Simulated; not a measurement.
# Fe2F6, PBE: a self-consistent calculation at fixed positions

Program: an electronic-structure code (development build), plane waves with its own PAW datasets. The cell matches entry 2100650 of the Crystallography Open Database, at 0.972 times its volume per atom.

## Input

Lengths are in Å, energies in eV and positions fractional. Keys for the starting density, mixing and convergence are left out.

```yaml
crystal:
  lattice:
    - [5.066936, 0.0, 0.0]
    - [-2.533468, 1.462699, 4.407625]
    - [2.533468, -4.388098, 0.0]
  atoms:
    - { symbol: Fe, position: [0.0, 0.0, 0.0] }
    - { symbol: Fe, position: [0.5, 0.5, 0.5] }
    - { symbol: F, position: [0.144, 0.25, 0.75] }
    - { symbol: F, position: [0.75, 0.25, 0.356] }
    - { symbol: F, position: [0.356, 0.25, 0.144] }
    - { symbol: F, position: [0.856, 0.75, 0.25] }
    - { symbol: F, position: [0.25, 0.75, 0.644] }
    - { symbol: F, position: [0.644, 0.75, 0.856] }
kpoints:
  mp_grid: { grid: [4, 4, 4], shift: [0.0, 0.0, 0.0] }
magnetization:
  spin_polarized: false
scf:
  occupations: { method: fermi_dirac, width: 0.0335 }
  lower_state_search: "off"
hamiltonian:
  pseudopotentials: { kind: paw }
  xc: pbe
basis:
  ecutwfc: 420
```

## Result

- Free energy: -13808.9976 eV per cell, -1726.1247 eV per atom (its zero depends on the PAW datasets)
- Energy extrapolated to zero smearing: -13808.9666 eV per cell
- Valence electrons: 74
- k-points at the start of the run: 13
- Spin: not polarised

Electrons near each atom are the smooth valence density's integral over a sphere (radii in Å: Fe 1.40, F 0.96). The spheres may overlap, only waves up to 11 Å⁻¹ are summed, and the values aren't ionic charges.

| Atom | Electrons |
|---|---|
| Fe 1 | 16.41 |
| Fe 2 | 16.41 |
| F 3 | 6.69 |
| F 4 | 6.69 |
| F 5 | 6.69 |
| F 6 | 6.69 |
| F 7 | 6.69 |
| F 8 | 6.69 |

Long-wave Fourier components of the smooth valence density, as its integral over the cell times exp(-iG·r), in electrons:

| h k l | d, Å | Re | Im |
|---|---|---|---|
| 1 -1 0 | 3.656 | 31.3 | 0.00 |
| 0 1 -1 | 3.656 | 31.3 | 0.00 |
| 1 0 1 | 3.656 | 31.3 | 0.00 |
| 0 1 1 | 2.640 | 15.0 | 0.00 |
| 1 1 0 | 2.640 | 15.0 | 0.00 |
| 1 -2 1 | 2.640 | 15.0 | 0.00 |
| 1 0 -1 | 2.534 | 7.20 | 0.00 |
| 2 -1 1 | 2.534 | 7.20 | 0.00 |
| 1 -1 2 | 2.534 | 7.20 | 0.00 |
| 0 2 0 | 2.204 | -7.83 | 0.00 |
| 2 -2 1 | 2.196 | -19.2 | 0.00 |
| 2 0 1 | 2.196 | 19.2 | 0.00 |
| 1 0 2 | 2.196 | -19.2 | 0.00 |
| 1 1 -1 | 2.196 | -19.2 | 0.00 |

This state isn't known to be the ground state.
